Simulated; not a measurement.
# CeN, LDA +U with spin-orbit coupling: a self-consistent calculation at fixed positions

Program: an electronic-structure code (development build), plane waves with its own PAW datasets. The cell is a known structure type with other elements put in, at an estimated volume, with no exact symmetry. It was generated, and needn't be a real material.

## Input

Lengths are in Å, energies in eV and positions fractional. Keys for the starting density, mixing and convergence are left out.

```yaml
crystal:
  lattice:
    - [0.0, 2.52612431, 2.52612431]
    - [2.52612431, 0.0, 2.52612431]
    - [2.52612431, 2.52612431, 0.0]
  atoms:
    - { symbol: Ce, position: [0.021886328, 0.008067757, 0.946962352] }
    - { symbol: "N", position: [0.493015741, 0.50724543, 0.466679631] }
kpoints:
  mp_grid: { grid: [6, 6, 6], shift: [0.0, 0.0, 0.0] }
magnetization:
  noncollinear: true
  spin_orbit: true
scf:
  occupations: { method: fermi_dirac }
hamiltonian:
  pseudopotentials: { kind: paw_fr }
  xc: lda
  hubbard:
    projectors: all-electron-ortho-atomic
    sites: [{ species: Ce, l: f, u: 2.66, j: 0.72 }]
basis:
  ecutwfc: 420
```

## Result

- Free energy: -6779.4596 eV per cell, -3389.7298 eV per atom (its zero depends on the PAW datasets)
- Energy extrapolated to zero smearing: -6779.4185 eV per cell
- Valence electrons: 17
- k-points at the start of the run: 112
- Spin: spinor wavefunctions, with every site's spin moment under 0.01 μB

Electrons near each atom are the smooth valence density's integral over a sphere (radii in Å: Ce 1.40, N 1.02). The spheres may overlap, only waves up to 11 Å⁻¹ are summed, and the values aren't ionic charges.

| Atom | Electrons |
|---|---|
| Ce 1 | 9.42 |
| N 2 | 4.78 |

Eigenvalues of the Hubbard occupation matrices (spin and orbital together):

- Ce 1 4f: 0.03 0.03 0.03 0.03 0.03 0.03 0.06 0.06 0.09 0.09 0.09 0.09 0.13 0.13

Long-wave Fourier components of the smooth valence density, as its integral over the cell times exp(-iG·r), in electrons:

| h k l | d, Å | Re | Im |
|---|---|---|---|
| 0 0 1 | 2.917 | 0.77 | 0.71 |
| 0 1 0 | 2.917 | 0.93 | -0.07 |
| 1 0 0 | 2.917 | 0.90 | -0.74 |
| 1 1 1 | 2.917 | 0.96 | -0.07 |
| 0 1 1 | 2.526 | 5.94 | 1.36 |
| 1 0 1 | 2.526 | 5.95 | 1.35 |
| 1 1 0 | 2.526 | 6.05 | -0.59 |
| 0 1 -1 | 1.786 | 2.19 | -0.66 |
| 1 0 -1 | 1.786 | 2.20 | -0.57 |
| 1 1 2 | 1.786 | 2.08 | 0.97 |
| 1 -1 0 | 1.786 | 2.28 | 0.08 |
| 1 2 1 | 1.786 | 2.27 | 0.32 |
| 2 1 1 | 1.786 | 2.24 | 0.41 |
| 0 1 2 | 1.523 | -1.06 | -0.45 |

A later search on this cell and these settings reached a state 44 meV per atom lower, so the state above isn't the ground state. An open f shell has many self-consistent states, and a run often ends in a higher one.
